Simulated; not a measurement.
# YRu2Si2, PBE0: a self-consistent calculation at fixed positions

Program: an electronic-structure code (development build), plane waves with its own PAW datasets. The cell is strained, with displaced atoms. It was generated, and needn't be a real material.

## Input

Lengths are in Å, energies in eV and positions fractional. Keys for the starting density, mixing and convergence are left out.

```yaml
crystal:
  lattice:
    - [0.079223, 4.144814, 0.074928]
    - [4.231206, 0.079223, 0.014724]
    - [2.138319, 2.026041, -4.693041]
  atoms:
    - { symbol: "Y", position: [0.989103, 0.999893, 0.987039] }
    - { symbol: Ru, position: [0.739091, 0.245152, 0.500752], spin: 2.0 }
    - { symbol: Ru, position: [0.233794, 0.733675, 0.512366], spin: 2.0 }
    - { symbol: Si, position: [0.344101, 0.368121, 0.249492] }
    - { symbol: Si, position: [0.632948, 0.625387, 0.742561] }
kpoints:
  mp_grid: { grid: [3, 3, 2], shift: [0, 0, 0] }
magnetization:
  spin_polarized: true
scf:
  occupations: { method: fermi_dirac }
hamiltonian:
  pseudopotentials: { kind: paw }
  xc: pbe0
basis:
  ecutwfc: 420
```

## Result

The hybrid ran on the mesh above. Its free energy and density were then corrected to a 5×5×4 mesh, by adding the change that a PBE run showed between the two meshes.

- Free energy: -16888.4723 eV per cell, -3377.6945 eV per atom (its zero depends on the PAW datasets)
- Valence electrons: 51
- k-points at the start of the run: 10
- Spin: collinear, with every site's spin moment under 0.01 μB

Electrons near each atom are the smooth valence density's integral over a sphere (radii in Å: Y 1.40, Ru 1.40, Si 1.40). The spheres may overlap, only waves up to 11 Å⁻¹ are summed, and the values aren't ionic charges.

| Atom | Electrons |
|---|---|
| Y 1 | 8.80 |
| Ru 2 | 15.48 |
| Ru 3 | 15.48 |
| Si 4 | 3.87 |
| Si 5 | 4.04 |

Long-wave Fourier components of the smooth valence density, as its integral over the cell times exp(-iG·r), in electrons:

| h k l | d, Å | Re | Im |
|---|---|---|---|
| 0 0 1 | 4.736 | -18.3 | 1.72 |
| 0 1 0 | 3.870 | 3.27 | -0.10 |
| 0 1 1 | 3.853 | 4.01 | 0.42 |
| 1 0 0 | 3.845 | 4.80 | 0.33 |
| 1 0 1 | 3.745 | 4.16 | 0.73 |
| 1 1 1 | 3.016 | -12.1 | -1.11 |
| 1 -1 0 | 2.904 | -11.9 | 0.10 |
| 1 1 0 | 2.580 | 20.4 | 2.78 |
| 1 0 -1 | 2.555 | 4.34 | -0.11 |
| 0 1 -1 | 2.537 | 6.21 | -0.21 |
| 0 1 2 | 2.522 | 5.51 | 0.72 |
| 1 1 2 | 2.509 | 20.0 | 2.06 |
| 1 -1 -1 | 2.499 | 19.8 | 0.89 |
| 1 0 2 | 2.468 | 3.67 | 0.99 |

This state isn't known to be the ground state.
